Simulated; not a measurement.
# Mn2Rh4Sn2, LDA: a self-consistent calculation at fixed positions

Program: an electronic-structure code (development build), plane waves with its own PAW datasets. The cell is strained, with displaced atoms. It was generated, and needn't be a real material.

## Input

Lengths are in Å, energies in eV and positions fractional. Keys for the starting density, mixing and convergence are left out.

```yaml
crystal:
  lattice:
    - [-3.130445, 6.289881, 3.128163]
    - [3.089789, 0.017532, 3.052444]
    - [3.086387, 3.112445, 0.020933]
  atoms:
    - { symbol: Mn, position: [0.995952, 0.989518, 0.005496] }
    - { symbol: Mn, position: [0.500006, 0.498049, 0.994799] }
    - { symbol: Rh, position: [0.119623, 0.391699, 0.227578] }
    - { symbol: Rh, position: [0.618445, 0.886288, 0.251607] }
    - { symbol: Rh, position: [0.377268, 0.144729, 0.736467] }
    - { symbol: Rh, position: [0.874419, 0.621095, 0.771706] }
    - { symbol: Sn, position: [0.243394, 0.745922, 0.495985] }
    - { symbol: Sn, position: [0.747797, 0.256015, 0.490103] }
kpoints:
  mp_grid: { grid: [3, 5, 5], shift: [0.0, 0.5, 0.0] }
magnetization:
  spin_polarized: false
scf:
  occupations: { method: fermi_dirac, width: 0.096 }
  lower_state_search: "off"
hamiltonian:
  pseudopotentials: { kind: paw }
  xc: lda
basis:
  ecutwfc: 420
```

## Result

- Free energy: -44555.5564 eV per cell, -5569.4446 eV per atom (its zero depends on the PAW datasets)
- Energy extrapolated to zero smearing: -44555.2155 eV per cell
- Valence electrons: 126
- k-points at the start of the run: 38
- Spin: not polarised

Electrons near each atom are the smooth valence density's integral over a sphere (radii in Å: Mn 1.40, Rh 1.40, Sn 1.40). The spheres may overlap, only waves up to 11 Å⁻¹ are summed, and the values aren't ionic charges.

| Atom | Electrons |
|---|---|
| Mn 1 | 14.56 |
| Mn 2 | 14.55 |
| Rh 3 | 16.42 |
| Rh 4 | 16.40 |
| Rh 5 | 16.39 |
| Rh 6 | 16.43 |
| Sn 7 | 12.61 |
| Sn 8 | 12.63 |

Long-wave Fourier components of the smooth valence density, as its integral over the cell times exp(-iG·r), in electrons:

| h k l | d, Å | Re | Im |
|---|---|---|---|
| 1 0 0 | 7.222 | 0.07 | 0.48 |
| 1 0 1 | 3.732 | 3.35 | 0.13 |
| 0 1 1 | 3.728 | -1.40 | -0.47 |
| 0 1 0 | 3.680 | -2.28 | -0.29 |
| 2 0 0 | 3.611 | 6.36 | -0.39 |
| 1 1 1 | 3.580 | 1.93 | -0.01 |
| 1 -1 0 | 3.552 | 2.31 | -1.35 |
| 0 0 1 | 3.548 | 6.50 | -0.87 |
| 2 0 1 | 3.124 | -5.82 | -0.10 |
| 1 -1 -1 | 3.098 | -5.91 | -3.60 |
| 1 1 0 | 3.061 | -5.88 | 3.78 |
| 2 1 1 | 2.857 | -1.73 | 0.78 |
| 2 -1 0 | 2.851 | -0.88 | -0.76 |
| 1 0 -1 | 2.823 | 2.28 | 1.53 |

This state isn't known to be the ground state.
